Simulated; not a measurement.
# CH4, a composed functional: a self-consistent calculation at fixed positions

Program: an electronic-structure code (development build), plane waves with its own PAW datasets. The system is an isolated atom, molecule or cluster in a periodic box.

## Input

Lengths are in Å, energies in eV and positions fractional. Keys for the starting density, mixing and convergence are left out.

```yaml
crystal:
  lattice:
    - [13.400243, 0.0, 0.0]
    - [0.0, 13.455026, 0.0]
    - [0.0, 0.0, 13.514592]
  atoms:
    - { symbol: C, position: [0.513394329, 0.485281998, 0.507273698] }
    - { symbol: H, position: [0.497117597, 0.557151271, 0.537217183] }
    - { symbol: H, position: [0.555340802, 0.496396696, 0.440896864] }
    - { symbol: H, position: [0.444659198, 0.449486787, 0.491849022] }
    - { symbol: H, position: [0.55477825, 0.442848729, 0.559103136] }
kpoints:
  mp_grid: { grid: [1, 1, 1], shift: [0.0, 0.0, 0.0] }
magnetization:
  spin_polarized: false
scf:
  occupations: { method: gaussian, width: 0.0496 }
  lower_state_search: "off"
hamiltonian:
  pseudopotentials: { kind: paw }
  xc: { exchange: { b88: 0.29, rpw86: 0.71 }, correlation: pbesol }
basis:
  ecutwfc: 420
```

## Result

- Free energy: -320.5215 eV per cell, -64.1043 eV per atom (its zero depends on the PAW datasets)
- Energy extrapolated to zero smearing: -320.5215 eV per cell
- Valence electrons: 8
- k-points at the start of the run: 1
- Spin: not polarised

Electrons near each atom are the smooth valence density's integral over a sphere (radii in Å: C 1.06, H 0.66). The spheres may overlap, only waves up to 11 Å⁻¹ are summed, and the values aren't ionic charges.

| Atom | Electrons |
|---|---|
| C 1 | 4.71 |
| H 2 | 0.90 |
| H 3 | 0.90 |
| H 4 | 0.91 |
| H 5 | 0.91 |

Long-wave Fourier components of the smooth valence density, as its integral over the cell times exp(-iG·r), in electrons:

| h k l | d, Å | Re | Im |
|---|---|---|---|
| 0 0 1 | 13.515 | -7.65 | 0.35 |
| 0 1 0 | 13.455 | -7.63 | -0.69 |
| 1 0 0 | 13.400 | -7.63 | 0.64 |
| 0 1 1 | 9.535 | 7.33 | 0.34 |
| 0 1 -1 | 9.535 | 7.26 | 0.97 |
| 1 0 1 | 9.516 | 7.27 | -0.93 |
| 1 0 -1 | 9.516 | 7.32 | -0.24 |
| 1 1 0 | 9.495 | 7.32 | 0.02 |
| 1 -1 0 | 9.495 | 7.22 | -1.25 |
| 1 1 1 | 7.769 | -7.01 | 0.31 |
| 1 1 -1 | 7.769 | -7.00 | -0.39 |
| 1 -1 1 | 7.769 | -6.87 | 1.44 |
| 1 -1 -1 | 7.769 | -6.96 | 0.90 |
| 0 0 2 | 6.757 | 6.69 | -0.65 |

This state isn't known to be the ground state.
